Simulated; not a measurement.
# Na12Ge12Al12, r2SCAN: a self-consistent calculation at fixed positions

Program: an electronic-structure code (development build), plane waves with its own PAW datasets. The cell is a slab in vacuum. It was generated, and needn't be a real material.

## Input

Lengths are in Å, energies in eV and positions fractional. Keys for the starting density, mixing and convergence are left out.

```yaml
crystal:
  lattice:
    - [4.246432, 0.0, 0.0]
    - [0.273451, 7.47571, 0.0]
    - [0.0, 0.0, 40.39336681]
  atoms:
    - { symbol: Na, position: [0.272005, 0.631662, 0.21109566] }
    - { symbol: Na, position: [0.380038, 0.623546, 0.30511014] }
    - { symbol: Na, position: [0.34245, 0.708751, 0.41828846] }
    - { symbol: Na, position: [0.448365, 0.647521, 0.52128796] }
    - { symbol: Na, position: [0.489895, 0.628989, 0.62108707] }
    - { symbol: Na, position: [0.701882, 0.66202, 0.73325161] }
    - { symbol: Na, position: [0.812876, 0.407003, 0.2614418] }
    - { symbol: Na, position: [0.824756, 0.377673, 0.36049981] }
    - { symbol: Na, position: [0.945263, 0.371577, 0.46432431] }
    - { symbol: Na, position: [0.012212, 0.432863, 0.56671205] }
    - { symbol: Na, position: [0.151542, 0.411922, 0.6838703] }
    - { symbol: Na, position: [0.173892, 0.474177, 0.77833924] }
    - { symbol: Ge, position: [0.2751, 0.178801, 0.21043059] }
    - { symbol: Ge, position: [0.316326, 0.267833, 0.31512292] }
    - { symbol: Ge, position: [0.465935, 0.207174, 0.41658951] }
    - { symbol: Ge, position: [0.556825, 0.231527, 0.52441842] }
    - { symbol: Ge, position: [0.633852, 0.24556, 0.62239274] }
    - { symbol: Ge, position: [0.726075, 0.303643, 0.72942199] }
    - { symbol: Ge, position: [0.836559, 0.793473, 0.27153323] }
    - { symbol: Ge, position: [0.801438, 0.766854, 0.36456715] }
    - { symbol: Ge, position: [0.921871, 0.787977, 0.46719609] }
    - { symbol: Ge, position: [0.950542, 0.834746, 0.57477855] }
    - { symbol: Ge, position: [0.148198, 0.872082, 0.67606511] }
    - { symbol: Ge, position: [0.13618, 0.826661, 0.78956941] }
    - { symbol: Al, position: [0.291126, 0.002226, 0.26283837] }
    - { symbol: Al, position: [0.417229, 0.982676, 0.3623482] }
    - { symbol: Al, position: [0.43017, 0.043606, 0.46791098] }
    - { symbol: Al, position: [0.506541, 0.03859, 0.57929159] }
    - { symbol: Al, position: [0.586247, 0.075915, 0.67081796] }
    - { symbol: Al, position: [0.693446, 0.035171, 0.7783104] }
    - { symbol: Al, position: [0.762069, 0.020401, 0.21365457] }
    - { symbol: Al, position: [0.783285, 0.946893, 0.31351661] }
    - { symbol: Al, position: [0.942049, 0.041252, 0.42481332] }
    - { symbol: Al, position: [0.958304, 0.978639, 0.52664785] }
    - { symbol: Al, position: [0.063283, 0.045487, 0.62171631] }
    - { symbol: Al, position: [0.105285, 0.081678, 0.73312751] }
kpoints:
  mp_grid: { grid: [4, 3, 1], shift: [0.0, 0.0, 0.0] }
magnetization:
  spin_polarized: false
scf:
  occupations: { method: fermi_dirac }
  lower_state_search: "off"
hamiltonian:
  pseudopotentials: { kind: paw }
  xc: r2scan
efield:
  axis: 3
  dipole_correction: true
basis:
  ecutwfc: 500
```

## Result

- Free energy: -75980.1899 eV per cell, -2110.5608 eV per atom (its zero depends on the PAW datasets)
- Energy extrapolated to zero smearing: -75980.1151 eV per cell
- Valence electrons: 312
- k-points at the start of the run: 7
- Spin: not polarised

Electrons near each atom are the smooth valence density's integral over a sphere (radii in Å: Na 1.40, Ge 1.40, Al 1.40). The spheres may overlap, only waves up to 11 Å⁻¹ are summed, and the values aren't ionic charges.

| Atom | Electrons |
|---|---|
| Na 1 | 8.14 |
| Na 2 | 8.38 |
| Na 3 | 8.34 |
| Na 4 | 8.24 |
| Na 5 | 8.24 |
| Na 6 | 8.30 |
| Na 7 | 8.26 |
| Na 8 | 8.27 |
| Na 9 | 8.27 |
| Na 10 | 8.28 |
| Na 11 | 8.26 |
| Na 12 | 8.28 |
| Ge 13 | 13.04 |
| Ge 14 | 12.78 |
| Ge 15 | 13.18 |
| Ge 16 | 12.96 |
| Ge 17 | 13.30 |
| Ge 18 | 13.08 |
| Ge 19 | 13.34 |
| Ge 20 | 13.11 |
| Ge 21 | 12.96 |
| Ge 22 | 13.31 |
| Ge 23 | 13.00 |
| Ge 24 | 12.80 |
| Al 25 | 2.05 |
| Al 26 | 2.09 |
| Al 27 | 2.05 |
| Al 28 | 2.25 |
| Al 29 | 2.08 |
| Al 30 | 1.91 |
| Al 31 | 2.02 |
| Al 32 | 2.48 |
| Al 33 | 2.18 |
| Al 34 | 2.16 |
| Al 35 | 2.29 |
| Al 36 | 2.04 |

Long-wave Fourier components of the smooth valence density, as its integral over the cell times exp(-iG·r), in electrons:

| h k l | d, Å | Re | Im |
|---|---|---|---|
| 0 0 1 | 40.393 | -147 | -5.23 |
| 0 0 2 | 20.197 | -56.1 | 0.39 |
| 0 0 3 | 13.464 | 21.6 | 4.36 |
| 0 0 4 | 10.098 | 39.8 | -4.32 |
| 0 0 5 | 8.079 | 11.3 | 3.18 |
| 0 1 0 | 7.476 | -8.78 | 4.89 |
| 0 1 1 | 7.351 | -0.67 | -0.34 |
| 0 1 -1 | 7.351 | 6.14 | 0.25 |
| 0 1 2 | 7.011 | -3.60 | -5.61 |
| 0 1 -2 | 7.011 | 21.5 | 1.17 |
| 0 0 6 | 6.732 | -23.1 | 2.81 |
| 0 1 3 | 6.536 | -3.07 | -2.00 |
| 0 1 -3 | 6.536 | -10.7 | -5.97 |
| 0 1 4 | 6.008 | 4.83 | 11.8 |

This state isn't known to be the ground state.
